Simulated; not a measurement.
# Sn12Pd4, a composed functional: a self-consistent calculation at fixed positions

Program: an electronic-structure code (development build), plane waves with its own PAW datasets. The cell is a slab in vacuum. It was generated, and needn't be a real material.

## Input

Lengths are in Å, energies in eV and positions fractional. Keys for the starting density, mixing and convergence are left out.

```yaml
crystal:
  lattice:
    - [9.229038, 0.0, 0.0]
    - [2.245415, -9.007732, 0.0]
    - [0.0, 0.0, 20.71307262]
  atoms:
    - { symbol: Sn, position: [0.485244, 0.237128, 0.54970324] }
    - { symbol: Sn, position: [0.986498, 0.558102, 0.55252532] }
    - { symbol: Sn, position: [0.978577, 0.286089, 0.48436329] }
    - { symbol: Sn, position: [0.317894, 0.565547, 0.5492381] }
    - { symbol: Sn, position: [0.132641, 0.650544, 0.41036886] }
    - { symbol: Sn, position: [0.635847, 0.321497, 0.41089308] }
    - { symbol: Sn, position: [0.641124, 0.607275, 0.48043718] }
    - { symbol: Sn, position: [0.28932, 0.322967, 0.410845] }
    - { symbol: Pd, position: [0.754434, 0.111528, 0.4991908] }
    - { symbol: Pd, position: [0.34931, 0.787223, 0.46443265] }
    - { symbol: Pd, position: [0.841286, 0.787241, 0.46019258] }
    - { symbol: Pd, position: [0.270599, 0.103593, 0.49759034] }
    - { symbol: Sn, position: [0.549265, 0.968639, 0.44496656] }
    - { symbol: Sn, position: [0.735338, 0.882716, 0.58963114] }
    - { symbol: Sn, position: [0.066237, 0.923459, 0.51649051] }
    - { symbol: Sn, position: [0.419428, 0.875706, 0.58543973] }
kpoints:
  mp_grid: { grid: [2, 2, 1], shift: [0.5, 0.0, 0.0] }
magnetization:
  spin_polarized: false
scf:
  occupations: { method: cold, width: 0.07 }
  lower_state_search: "off"
hamiltonian:
  pseudopotentials: { kind: paw }
  xc:
    exchange: { pbe: { weight: 1.0, kappa: 0.967, mu: 0.1113 } }
    correlation: pbe
efield:
  axis: 3
  dipole_correction: true
basis:
  ecutwfc: 420
```

## Result

- Free energy: -98712.0384 eV per cell, -6169.5024 eV per atom (its zero depends on the PAW datasets)
- Energy extrapolated to zero smearing: -98712.0402 eV per cell
- Valence electrons: 240
- k-points at the start of the run: 2
- Spin: not polarised

Electrons near each atom are the smooth valence density's integral over a sphere (radii in Å: Sn 1.40, Pd 1.40). The spheres may overlap, only waves up to 11 Å⁻¹ are summed, and the values aren't ionic charges.

| Atom | Electrons |
|---|---|
| Sn 1 | 12.15 |
| Sn 2 | 12.10 |
| Sn 3 | 12.10 |
| Sn 4 | 12.11 |
| Sn 5 | 12.10 |
| Sn 6 | 12.10 |
| Sn 7 | 12.09 |
| Sn 8 | 12.09 |
| Pd 9 | 17.26 |
| Pd 10 | 17.29 |
| Pd 11 | 17.19 |
| Pd 12 | 17.27 |
| Sn 13 | 12.18 |
| Sn 14 | 12.09 |
| Sn 15 | 12.09 |
| Sn 16 | 12.13 |

Long-wave Fourier components of the smooth valence density, as its integral over the cell times exp(-iG·r), in electrons:

| h k l | d, Å | Re | Im |
|---|---|---|---|
| 0 0 1 | 20.713 | -222 | -9.71 |
| 0 0 2 | 10.357 | 175 | 16.7 |
| 0 1 0 | 9.008 | 22.7 | 17.8 |
| 1 0 0 | 8.955 | -19.2 | -6.56 |
| 0 1 1 | 8.260 | -30.3 | -7.13 |
| 0 1 -1 | 8.260 | -15.4 | -24.8 |
| 1 0 1 | 8.220 | 12.9 | 4.35 |
| 1 0 -1 | 8.220 | 18.9 | 6.68 |
| 1 1 0 | 7.294 | -14.7 | 21.5 |
| 0 0 3 | 6.904 | -115 | -19.5 |
| 1 1 1 | 6.880 | 16.7 | -21.8 |
| 1 1 -1 | 6.880 | 7.90 | -12.0 |
| 0 1 2 | 6.797 | 33.3 | -1.69 |
| 0 1 -2 | 6.797 | 13.0 | 23.3 |

This state isn't known to be the ground state.
